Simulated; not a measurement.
# Pa4O8, a composed functional: a self-consistent calculation at fixed positions

Program: an electronic-structure code (development build), plane waves with its own PAW datasets. The cell is strained, with displaced atoms. It was generated, and needn't be a real material.

## Input

Lengths are in Å, energies in eV and positions fractional. Keys for the starting density, mixing and convergence are left out.

```yaml
crystal:
  lattice:
    - [-2.918578, 2.670712, 5.400305]
    - [2.831013, -2.761305, 5.401819]
    - [2.79215, 2.633363, -0.04454]
  atoms:
    - { symbol: Pa, position: [0.986234, 0.007114, 0.030736] }
    - { symbol: Pa, position: [0.977547, 0.491754, 0.49832] }
    - { symbol: Pa, position: [0.489573, 0.002635, 0.485822] }
    - { symbol: Pa, position: [0.52345, 0.502835, 0.016111] }
    - { symbol: O, position: [0.136754, 0.128595, 0.539507] }
    - { symbol: O, position: [0.12212, 0.639605, 0.011369] }
    - { symbol: O, position: [0.632089, 0.126821, 0.006866] }
    - { symbol: O, position: [0.629442, 0.616638, 0.502497] }
    - { symbol: O, position: [0.370503, 0.384329, 0.5035] }
    - { symbol: O, position: [0.368163, 0.872975, 0.009123] }
    - { symbol: O, position: [0.86625, 0.394152, 0.994231] }
    - { symbol: O, position: [0.886551, 0.878081, 0.492259] }
kpoints:
  mp_grid: { grid: [3, 3, 5], shift: [0.0, 0.0, 0.0] }
magnetization:
  spin_polarized: false
scf:
  occupations: { method: fermi_dirac }
  lower_state_search: "off"
hamiltonian:
  pseudopotentials: { kind: paw }
  xc:
    exchange: { pbe: { weight: 1.0, kappa: 0.819, mu: 0.1103 } }
    correlation: { pbe: { weight: 1.0, beta: 0.0765 } }
basis:
  ecutwfc: 420
```

## Result

- Free energy: -58138.6134 eV per cell, -4844.8845 eV per atom (its zero depends on the PAW datasets)
- Energy extrapolated to zero smearing: -58138.4215 eV per cell
- Valence electrons: 100
- k-points at the start of the run: 23
- Spin: not polarised

Electrons near each atom are the smooth valence density's integral over a sphere (radii in Å: Pa 1.40, O 0.95). The spheres may overlap, only waves up to 11 Å⁻¹ are summed, and the values aren't ionic charges.

| Atom | Electrons |
|---|---|
| Pa 1 | 9.85 |
| Pa 2 | 9.87 |
| Pa 3 | 9.78 |
| Pa 4 | 9.88 |
| O 5 | 5.71 |
| O 6 | 5.63 |
| O 7 | 5.71 |
| O 8 | 5.79 |
| O 9 | 5.64 |
| O 10 | 5.70 |
| O 11 | 5.81 |
| O 12 | 5.71 |

Long-wave Fourier components of the smooth valence density, as the integral over the cell of the density times exp(-iG·r), in electrons:

| h k l | d, Å | Re | Im |
|---|---|---|---|
| 0 1 0 | 6.379 | -0.63 | -0.24 |
| 1 0 0 | 6.370 | 0.42 | 2.82 |
| 1 1 0 | 5.400 | 1.02 | -3.21 |
| 1 -1 0 | 3.948 | -0.02 | -3.13 |
| 0 0 1 | 3.831 | -0.01 | -2.20 |
| 1 0 -1 | 3.374 | -0.76 | 0.91 |
| 0 1 1 | 3.333 | 1.69 | 0.45 |
| 1 2 0 | 3.277 | -0.07 | 3.90 |
| 2 1 0 | 3.274 | 0.15 | 2.15 |
| 0 1 -1 | 3.238 | -1.10 | 1.76 |
| 1 0 1 | 3.199 | 0.87 | 1.99 |
| 0 2 0 | 3.189 | 22.0 | -0.35 |
| 2 0 0 | 3.185 | 18.7 | 1.50 |
| 1 1 -1 | 3.159 | 19.0 | 1.67 |

This state isn't known to be the ground state.
